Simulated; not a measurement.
# TbO4, PBE: a self-consistent calculation at fixed positions

Program: an electronic-structure code (development build), plane waves with its own PAW datasets. The system is an isolated atom, molecule or cluster in a periodic box.

## Input

Lengths are in Å, energies in eV and positions fractional. Keys for the starting density, mixing and convergence are left out.

```yaml
crystal:
  lattice:
    - [12.198797, 0.0, 0.0]
    - [0.0, 12.191325, 0.0]
    - [0.0, 0.0, 12.011278]
  atoms:
    - { symbol: Tb, position: [0.532827502, 0.520297932, 0.49032102], spin: 6 }
    - { symbol: O, position: [0.597667946, 0.640882507, 0.36450058] }
    - { symbol: O, position: [0.533617047, 0.359117493, 0.405717626] }
    - { symbol: O, position: [0.358897531, 0.565444953, 0.542608595] }
    - { symbol: O, position: [0.641102469, 0.516107318, 0.63549942] }
kpoints:
  mp_grid: { grid: [1, 1, 1], shift: [0.0, 0.0, 0.0] }
magnetization:
  spin_polarized: true
scf:
  occupations: { method: fermi_dirac }
hamiltonian:
  pseudopotentials: { kind: paw }
  xc: pbe
total_charge: 1
basis:
  ecutwfc: 420
```

## Result

- Free energy: -12194.8536 eV per cell, -2438.9707 eV per atom (its zero depends on the PAW datasets)
- Energy extrapolated to zero smearing: -12194.7127 eV per cell
- Valence electrons: 42
- k-points at the start of the run: 1
- Spin: collinear
- Total spin moment of the cell: about 12.0 μB

Electrons near each atom are the smooth valence density's integral over a sphere (radii in Å: Tb 1.40, O 0.95). The spheres may overlap, only waves up to 11 Å⁻¹ are summed, and the values aren't ionic charges. The spin moments are the program's own, from other spheres that don't overlap.

| Atom | Electrons | Spin moment, μB |
|---|---|---|
| Tb 1 | 16.75 | 5.99 |
| O 2 | 5.18 | 1.33 |
| O 3 | 5.20 | 1.27 |
| O 4 | 5.17 | 1.36 |
| O 5 | 5.22 | 1.24 |

Long-wave Fourier components of the smooth valence density, as its integral over the cell times exp(-iG·r), in electrons:

| h k l | d, Å | Re | Im |
|---|---|---|---|
| 1 0 0 | 12.199 | -35.0 | 8.22 |
| 0 1 0 | 12.191 | -35.9 | 5.14 |
| 0 0 1 | 12.011 | -35.6 | -2.78 |
| 1 1 0 | 8.623 | 29.1 | -9.84 |
| 1 -1 0 | 8.623 | 30.6 | -3.50 |
| 1 0 1 | 8.559 | 31.3 | -1.24 |
| 1 0 -1 | 8.559 | 28.9 | -9.27 |
| 0 1 1 | 8.556 | 30.9 | -3.92 |
| 0 1 -1 | 8.556 | 31.0 | -4.01 |
| 1 1 1 | 7.005 | -25.9 | 6.69 |
| 1 1 -1 | 7.005 | -26.4 | 6.74 |
| 1 -1 1 | 7.005 | -26.2 | -1.25 |
| 1 -1 -1 | 7.005 | -25.8 | 4.97 |
| 2 0 0 | 6.099 | 19.2 | -13.9 |

This state isn't known to be the ground state.
